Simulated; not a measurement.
# Te2Rb4O6, r2SCAN: a self-consistent calculation at fixed positions

Program: an electronic-structure code (development build), plane waves with its own PAW datasets. The cell is strained, with displaced atoms. It was generated, and needn't be a real material.

## Input

Lengths are in Å, energies in eV and positions fractional. Keys for the starting density, mixing and convergence are left out.

```yaml
crystal:
  lattice:
    - [0.007414, 6.393865, 0.000258]
    - [5.550249, -3.190503, -0.008781]
    - [0.011531, -0.000298, -7.403299]
  atoms:
    - { symbol: Te, position: [0.353566, 0.688859, 0.637593] }
    - { symbol: Te, position: [0.64627, 0.305444, 0.347264] }
    - { symbol: Rb, position: [0.671611, 0.326966, 0.87293] }
    - { symbol: Rb, position: [0.328887, 0.663359, 0.131939] }
    - { symbol: O, position: [0.76979, 0.535351, 0.553571] }
    - { symbol: O, position: [0.214771, 0.455657, 0.45052] }
    - { symbol: Rb, position: [0.000765, 0.004432, 0.502378] }
    - { symbol: Rb, position: [0.013883, 0.014595, 0.997167] }
    - { symbol: O, position: [0.187802, 0.827001, 0.7871] }
    - { symbol: O, position: [0.372508, 0.187651, 0.221044] }
    - { symbol: O, position: [0.81727, 0.195428, 0.215813] }
    - { symbol: O, position: [0.608158, 0.808405, 0.789075] }
kpoints:
  mp_grid: { grid: [3, 3, 3], shift: [0.5, 0.0, 0.5] }
magnetization:
  spin_polarized: false
scf:
  occupations: { method: fermi_dirac, width: 0.0376 }
  lower_state_search: "off"
hamiltonian:
  pseudopotentials: { kind: paw }
  xc: r2scan
basis:
  ecutwfc: 500
```

## Result

- Free energy: -30509.0986 eV per cell, -2542.4249 eV per atom (its zero depends on the PAW datasets)
- Energy extrapolated to zero smearing: -30509.0841 eV per cell
- Valence electrons: 104
- k-points at the start of the run: 14
- Spin: not polarised

Electrons near each atom are the smooth valence density's integral over a sphere (radii in Å: Te 1.40, Rb 1.40, O 0.95). The spheres may overlap, only waves up to 11 Å⁻¹ are summed, and the values aren't ionic charges.

| Atom | Electrons |
|---|---|
| Te 1 | 14.70 |
| Te 2 | 14.88 |
| Rb 3 | 7.48 |
| Rb 4 | 7.48 |
| O 5 | 5.59 |
| O 6 | 5.66 |
| Rb 7 | 7.53 |
| Rb 8 | 7.53 |
| O 9 | 5.61 |
| O 10 | 5.78 |
| O 11 | 5.72 |
| O 12 | 5.75 |

Long-wave Fourier components of the smooth valence density, as its integral over the cell times exp(-iG·r), in electrons:

| h k l | d, Å | Re | Im |
|---|---|---|---|
| 0 0 1 | 7.403 | -13.1 | -0.66 |
| 0 1 0 | 5.554 | -4.47 | -1.69 |
| 1 0 0 | 5.547 | -10.6 | -1.09 |
| 1 -1 0 | 5.536 | -10.3 | 0.38 |
| 0 1 1 | 4.449 | -17.6 | 0.10 |
| 1 0 1 | 4.442 | 8.63 | 0.33 |
| 1 -1 -1 | 4.437 | 8.64 | -1.50 |
| 0 1 -1 | 4.436 | 43.4 | -1.59 |
| 1 0 -1 | 4.436 | -3.99 | 0.30 |
| 1 -1 1 | 4.430 | -5.57 | -0.19 |
| 0 0 2 | 3.702 | -5.52 | 0.10 |
| 1 1 0 | 3.207 | 33.7 | -2.18 |
| 1 -2 0 | 3.201 | 34.6 | -1.23 |
| 2 -1 0 | 3.197 | 29.5 | -1.52 |

This state isn't known to be the ground state.
